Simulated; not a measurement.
# Ge6P6, r2SCAN: a self-consistent calculation at fixed positions

Program: an electronic-structure code (development build), plane waves with its own PAW datasets. The cell is a crystal's, with a point defect. It was generated, and needn't be a real material. It carries a charge of -2 e.

## Input

Lengths are in Å, energies in eV and positions fractional. Keys for the starting density, mixing and convergence are left out.

```yaml
crystal:
  lattice:
    - [-0.028442, 3.545237, -0.114993]
    - [7.619879, -1.832086, 0.02315]
    - [1.834665, 0.271352, -8.91632]
  atoms:
    - { symbol: Ge, position: [0.059743, 0.142315, 0.887341] }
    - { symbol: P, position: [0.923416, 0.881683, 0.095975] }
    - { symbol: Ge, position: [0.580732, 0.242208, 0.575916] }
    - { symbol: Ge, position: [0.345743, 0.747806, 0.432542] }
    - { symbol: Ge, position: [0.768878, 0.505455, 0.714547] }
    - { symbol: Ge, position: [0.259748, 0.499585, 0.274046] }
    - { symbol: P, position: [0.65539, 0.32454, 0.325142] }
    - { symbol: Ge, position: [0.358612, 0.70386, 0.701347] }
    - { symbol: P, position: [0.615467, 0.293219, 0.958294] }
    - { symbol: P, position: [0.381588, 0.697486, 0.039843] }
    - { symbol: P, position: [0.020537, 0.092655, 0.657873] }
    - { symbol: P, position: [0.985682, 0.917809, 0.340847] }
kpoints:
  mp_grid: { grid: [5, 3, 2], shift: [0.0, 0.0, 0.5] }
magnetization:
  spin_polarized: false
scf:
  occupations: { method: fermi_dirac }
  lower_state_search: "off"
hamiltonian:
  pseudopotentials: { kind: paw }
  xc: r2scan
total_charge: -2
basis:
  ecutwfc: 500
```

## Result

- Free energy: -30350.9363 eV per cell, -2529.2447 eV per atom (its zero depends on the PAW datasets)
- Energy extrapolated to zero smearing: -30350.8591 eV per cell
- Valence electrons: 116
- k-points at the start of the run: 15
- Spin: not polarised

Electrons near each atom are the smooth valence density's integral over a sphere (radii in Å: Ge 1.40, P 1.39). The spheres may overlap, only waves up to 11 Å⁻¹ are summed, and the values aren't ionic charges.

| Atom | Electrons |
|---|---|
| Ge 1 | 13.51 |
| P 2 | 4.70 |
| Ge 3 | 13.71 |
| Ge 4 | 13.44 |
| Ge 5 | 13.34 |
| Ge 6 | 13.48 |
| P 7 | 4.95 |
| Ge 8 | 13.28 |
| P 9 | 4.71 |
| P 10 | 4.59 |
| P 11 | 5.15 |
| P 12 | 4.82 |

Long-wave Fourier components of the smooth valence density, as the integral over the cell of the density times exp(-iG·r), in electrons:

| h k l | d, Å | Re | Im |
|---|---|---|---|
| 0 0 1 | 8.894 | -17.3 | 15.4 |
| 0 1 0 | 7.440 | -15.2 | 1.59 |
| 0 1 1 | 6.395 | 17.7 | -5.68 |
| 0 1 -1 | 5.202 | 0.01 | -9.49 |
| 0 0 2 | 4.447 | -12.8 | 2.07 |
| 0 1 2 | 4.221 | 24.2 | -0.53 |
| 0 2 0 | 3.720 | -14.6 | -14.3 |
| 0 2 1 | 3.717 | 31.6 | -13.7 |
| 0 1 -2 | 3.511 | 20.8 | -13.8 |
| 1 -1 0 | 3.466 | -7.79 | 8.37 |
| 1 0 0 | 3.421 | -9.45 | -12.6 |
| 1 0 1 | 3.318 | 4.97 | 2.31 |
| 1 -1 1 | 3.246 | 31.4 | 4.11 |
| 1 -1 -1 | 3.213 | 6.60 | 5.08 |

This state isn't known to be the ground state.
